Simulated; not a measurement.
# Os4Zr2, r2SCAN: a self-consistent calculation at fixed positions

Program: an electronic-structure code (development build), plane waves with its own PAW datasets. The cell is a known structure type with other elements put in, then strained and with its atoms displaced. It was generated, and needn't be a real material.

## Input

Lengths are in Å, energies in eV and positions fractional. Keys for the starting density, mixing and convergence are left out.

```yaml
crystal:
  lattice:
    - [0.020475, 3.515123, 3.530958]
    - [3.532162, -0.003519, 3.554952]
    - [3.522143, 3.529099, 0.0065]
  atoms:
    - { symbol: Os, position: [0.602612, 0.651668, 0.650642] }
    - { symbol: Os, position: [0.066581, 0.614307, 0.673741] }
    - { symbol: Os, position: [0.54809, 0.679884, 0.126455] }
    - { symbol: Os, position: [0.566924, 0.227694, 0.596945] }
    - { symbol: Zr, position: [0.985016, 0.023769, 0.936625] }
    - { symbol: Zr, position: [0.27877, 0.236079, 0.223148] }
kpoints:
  mp_grid: { grid: [5, 5, 5], shift: [0.5, 0.0, 0.5] }
magnetization:
  spin_polarized: false
scf:
  occupations: { method: fermi_dirac }
  lower_state_search: "off"
hamiltonian:
  pseudopotentials: { kind: paw }
  xc: r2scan
basis:
  ecutwfc: 500
```

## Result

- Free energy: -53977.9545 eV per cell, -8996.3258 eV per atom (its zero depends on the PAW datasets)
- Energy extrapolated to zero smearing: -53977.8860 eV per cell
- Valence electrons: 88
- k-points at the start of the run: 63
- Spin: not polarised

Electrons near each atom are the smooth valence density's integral over a sphere (radii in Å: Os 1.40, Zr 1.40). The spheres may overlap, only waves up to 11 Å⁻¹ are summed, and the values aren't ionic charges.

| Atom | Electrons |
|---|---|
| Os 1 | 15.91 |
| Os 2 | 15.95 |
| Os 3 | 15.87 |
| Os 4 | 15.91 |
| Zr 5 | 10.47 |
| Zr 6 | 10.50 |

Long-wave Fourier components of the smooth valence density, as its integral over the cell times exp(-iG·r), in electrons:

| h k l | d, Å | Re | Im |
|---|---|---|---|
| 0 1 0 | 4.087 | -10.3 | 7.07 |
| 1 1 1 | 4.081 | -6.77 | -8.58 |
| 0 0 1 | 4.071 | -4.81 | 13.4 |
| 1 0 0 | 4.050 | -13.9 | 3.33 |
| 1 1 0 | 3.540 | -0.34 | -1.04 |
| 1 0 1 | 3.524 | -1.10 | 3.77 |
| 0 1 1 | 3.517 | 2.54 | -0.99 |
| 1 2 1 | 2.506 | 11.3 | 9.21 |
| 0 1 -1 | 2.503 | 10.8 | 7.77 |
| 1 1 2 | 2.493 | 8.15 | 5.20 |
| 2 1 1 | 2.491 | 8.02 | 4.41 |
| 1 -1 0 | 2.486 | 9.92 | -1.00 |
| 1 0 -1 | 2.484 | 10.7 | -7.52 |
| 1 2 0 | 2.140 | 17.3 | 2.81 |

This state isn't known to be the ground state.
